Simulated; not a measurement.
# NaBr6ErCs2, revPBE: a self-consistent calculation at fixed positions

Program: an electronic-structure code (development build), plane waves with its own PAW datasets. The cell is a known structure type with other elements put in, at an estimated volume. It was generated, and needn't be a real material.

## Input

Lengths are in Å, energies in eV and positions fractional. Keys for the starting density, mixing and convergence are left out.

```yaml
crystal:
  lattice:
    - [0.0, 5.584904, 5.584904]
    - [5.584904, 0.0, 5.584904]
    - [5.584904, 5.584904, 0.0]
  atoms:
    - { symbol: Na, position: [0.5, 0.5, 0.5] }
    - { symbol: Br, position: [0.7554, 0.2446, 0.2446] }
    - { symbol: Br, position: [0.2446, 0.7554, 0.2446] }
    - { symbol: Br, position: [0.2446, 0.7554, 0.7554] }
    - { symbol: Br, position: [0.7554, 0.2446, 0.7554] }
    - { symbol: Br, position: [0.2446, 0.2446, 0.7554] }
    - { symbol: Br, position: [0.7554, 0.7554, 0.2446] }
    - { symbol: Er, position: [0.0, 0.0, 0.0] }
    - { symbol: Cs, position: [0.25, 0.25, 0.25] }
    - { symbol: Cs, position: [0.75, 0.75, 0.75] }
kpoints:
  mp_grid: { grid: [3, 3, 3], shift: [0.0, 0.0, 0.0] }
magnetization:
  spin_polarized: false
scf:
  occupations: { method: fermi_dirac }
  lower_state_search: "off"
hamiltonian:
  pseudopotentials: { kind: paw }
  xc: revpbe
basis:
  ecutwfc: 420
```

## Result

- Free energy: -41681.1832 eV per cell, -4168.1183 eV per atom (its zero depends on the PAW datasets)
- Energy extrapolated to zero smearing: -41680.8399 eV per cell
- Valence electrons: 91
- k-points at the start of the run: 4
- Spin: not polarised

Electrons near each atom are the smooth valence density's integral over a sphere (radii in Å: Na 1.40, Br 1.40, Er 1.40, Cs 1.40). The spheres may overlap, only waves up to 11 Å⁻¹ are summed, and the values aren't ionic charges.

| Atom | Electrons |
|---|---|
| Na 1 | 8.29 |
| Br 2 | 6.14 |
| Br 3 | 6.14 |
| Br 4 | 6.14 |
| Br 5 | 6.14 |
| Br 6 | 6.14 |
| Br 7 | 6.14 |
| Er 8 | 19.98 |
| Cs 9 | 6.69 |
| Cs 10 | 6.69 |

Long-wave Fourier components of the smooth valence density, as its integral over the cell times exp(-iG·r), in electrons:

| h k l | d, Å | Re | Im |
|---|---|---|---|
| 0 0 1 | 6.449 | 12.6 | 0.00 |
| 0 1 0 | 6.449 | 12.6 | 0.00 |
| 1 0 0 | 6.449 | 12.6 | 0.00 |
| 1 1 1 | 6.449 | 12.6 | 0.00 |
| 0 1 1 | 5.585 | 25.4 | 0.00 |
| 1 0 1 | 5.585 | 25.4 | 0.00 |
| 1 1 0 | 5.585 | 25.4 | 0.00 |
| 1 2 1 | 3.949 | 24.6 | 0.00 |
| 2 1 1 | 3.949 | 24.6 | 0.00 |
| 0 1 -1 | 3.949 | 24.6 | 0.00 |
| 1 0 -1 | 3.949 | 24.6 | 0.00 |
| 1 1 2 | 3.949 | 24.6 | 0.00 |
| 1 -1 0 | 3.949 | 24.6 | 0.00 |
| 0 1 2 | 3.368 | 8.32 | 0.00 |

This state isn't known to be the ground state.
